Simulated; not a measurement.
# GeAuPr, r2SCAN0: a self-consistent calculation at fixed positions

Program: an electronic-structure code (development build), plane waves with its own PAW datasets. The cell is a known structure type with other elements put in, at an estimated volume. It was generated, and needn't be a real material.

## Input

Lengths are in Å, energies in eV and positions fractional. Keys for the starting density, mixing and convergence are left out.

```yaml
crystal:
  lattice:
    - [0.0, 3.215156, 3.215156]
    - [3.215156, 0.0, 3.215156]
    - [3.215156, 3.215156, 0.0]
  atoms:
    - { symbol: Ge, position: [0.0, 0.0, 0.0] }
    - { symbol: Au, position: [0.25, 0.25, 0.25] }
    - { symbol: Pr, position: [0.5, 0.5, 0.5] }
kpoints:
  mp_grid: { grid: [3, 3, 3], shift: [0, 0, 0] }
magnetization:
  spin_polarized: false
scf:
  occupations: { method: cold, width: 0.0521 }
hamiltonian:
  pseudopotentials: { kind: paw }
  xc: r2scan0
basis:
  ecutwfc: 500
```

## Result

The hybrid ran on the mesh above. Its free energy and density were then corrected to a 5×5×5 mesh, by adding the change that an r2SCAN run showed between the two meshes.

- Free energy: -24410.1681 eV per cell, -8136.7227 eV per atom (its zero depends on the PAW datasets)
- Valence electrons: 46
- k-points at the start of the run: 4
- Spin: not polarised

Electrons near each atom are the smooth valence density's integral over a sphere (radii in Å: Ge 1.40, Au 1.40, Pr 1.40). The spheres may overlap, only waves up to 11 Å⁻¹ are summed, and the values aren't ionic charges.

| Atom | Electrons |
|---|---|
| Ge 1 | 12.92 |
| Au 2 | 18.20 |
| Pr 3 | 10.56 |

Long-wave Fourier components of the smooth valence density, as the integral over the cell of the density times exp(-iG·r), in electrons:

| h k l | d, Å | Re | Im |
|---|---|---|---|
| 1 1 1 | 3.712 | 3.61 | 13.8 |
| 0 0 1 | 3.712 | 3.61 | -13.8 |
| 0 1 0 | 3.712 | 3.61 | -13.8 |
| 1 0 0 | 3.712 | 3.61 | -13.8 |
| 0 1 1 | 3.215 | 3.74 | 0.00 |
| 1 0 1 | 3.215 | 3.74 | 0.00 |
| 1 1 0 | 3.215 | 3.74 | 0.00 |
| 0 1 -1 | 2.273 | 19.9 | 0.00 |
| 1 0 -1 | 2.273 | 19.9 | 0.00 |
| 1 1 2 | 2.273 | 19.9 | 0.00 |
| 1 2 1 | 2.273 | 19.9 | 0.00 |
| 1 -1 0 | 2.273 | 19.9 | 0.00 |
| 2 1 1 | 2.273 | 19.9 | 0.00 |
| 0 1 2 | 1.939 | 4.93 | 6.56 |

A later search on this cell and these settings reached a lower state, so the state above isn't the ground state. Spin polarisation was switched off, and a magnetic state may lie much lower.
